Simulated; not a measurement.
# ZrSi2Ir2, a composed functional: a self-consistent calculation at fixed positions

Program: an electronic-structure code (development build), plane waves with its own PAW datasets. The cell is a known structure type with other elements put in, then strained and with its atoms displaced. It was generated, and needn't be a real material.

## Input

Lengths are in Å, energies in eV and positions fractional. Keys for the starting density, mixing and convergence are left out.

```yaml
crystal:
  lattice:
    - [0.0159, 3.960923, -0.007806]
    - [3.912685, 0.0159, -0.004817]
    - [1.970509, 1.998487, -5.107911]
  atoms:
    - { symbol: Zr, position: [0.02373, 0.000851, 0.986067] }
    - { symbol: Si, position: [0.403244, 0.304402, 0.291841] }
    - { symbol: Si, position: [0.678393, 0.645534, 0.749134] }
    - { symbol: Ir, position: [0.74942, 0.251839, 0.508333] }
    - { symbol: Ir, position: [0.268282, 0.741793, 0.468072] }
kpoints:
  mp_grid: { grid: [5, 5, 4], shift: [0.0, 0.0, 0.0] }
magnetization:
  spin_polarized: false
scf:
  occupations: { method: fermi_dirac }
  lower_state_search: "off"
hamiltonian:
  pseudopotentials: { kind: paw }
  xc: { exchange: { rpw86: 0.75, slater: 0.25 }, correlation: pbe }
basis:
  ecutwfc: 420
```

## Result

- Free energy: -29251.5760 eV per cell, -5850.3152 eV per atom (its zero depends on the PAW datasets)
- Energy extrapolated to zero smearing: -29251.5417 eV per cell
- Valence electrons: 54
- k-points at the start of the run: 51
- Spin: not polarised

Electrons near each atom are the smooth valence density's integral over a sphere (radii in Å: Zr 1.40, Si 1.40, Ir 1.40). The spheres may overlap, only waves up to 11 Å⁻¹ are summed, and the values aren't ionic charges.

| Atom | Electrons |
|---|---|
| Zr 1 | 9.85 |
| Si 2 | 5.03 |
| Si 3 | 4.16 |
| Ir 4 | 16.59 |
| Ir 5 | 16.64 |

Long-wave Fourier components of the smooth valence density, as its integral over the cell times exp(-iG·r), in electrons:

| h k l | d, Å | Re | Im |
|---|---|---|---|
| 0 0 1 | 5.102 | -19.3 | -1.19 |
| 1 0 1 | 3.697 | 3.48 | 0.42 |
| 1 0 0 | 3.688 | 3.55 | -0.42 |
| 0 1 1 | 3.656 | 8.06 | 0.86 |
| 0 1 0 | 3.650 | 4.85 | -0.31 |
| 1 1 1 | 2.795 | -11.5 | -1.51 |
| 1 -1 0 | 2.772 | -11.5 | -0.12 |
| 1 0 2 | 2.585 | 9.05 | -0.15 |
| 1 0 -1 | 2.575 | 8.91 | -1.69 |
| 0 1 2 | 2.570 | 1.01 | -0.06 |
| 0 1 -1 | 2.564 | 4.28 | 0.01 |
| 0 0 2 | 2.551 | 19.3 | 3.58 |
| 1 1 2 | 2.456 | 19.8 | 1.82 |
| 1 1 0 | 2.446 | 19.6 | -1.15 |

This state isn't known to be the ground state.
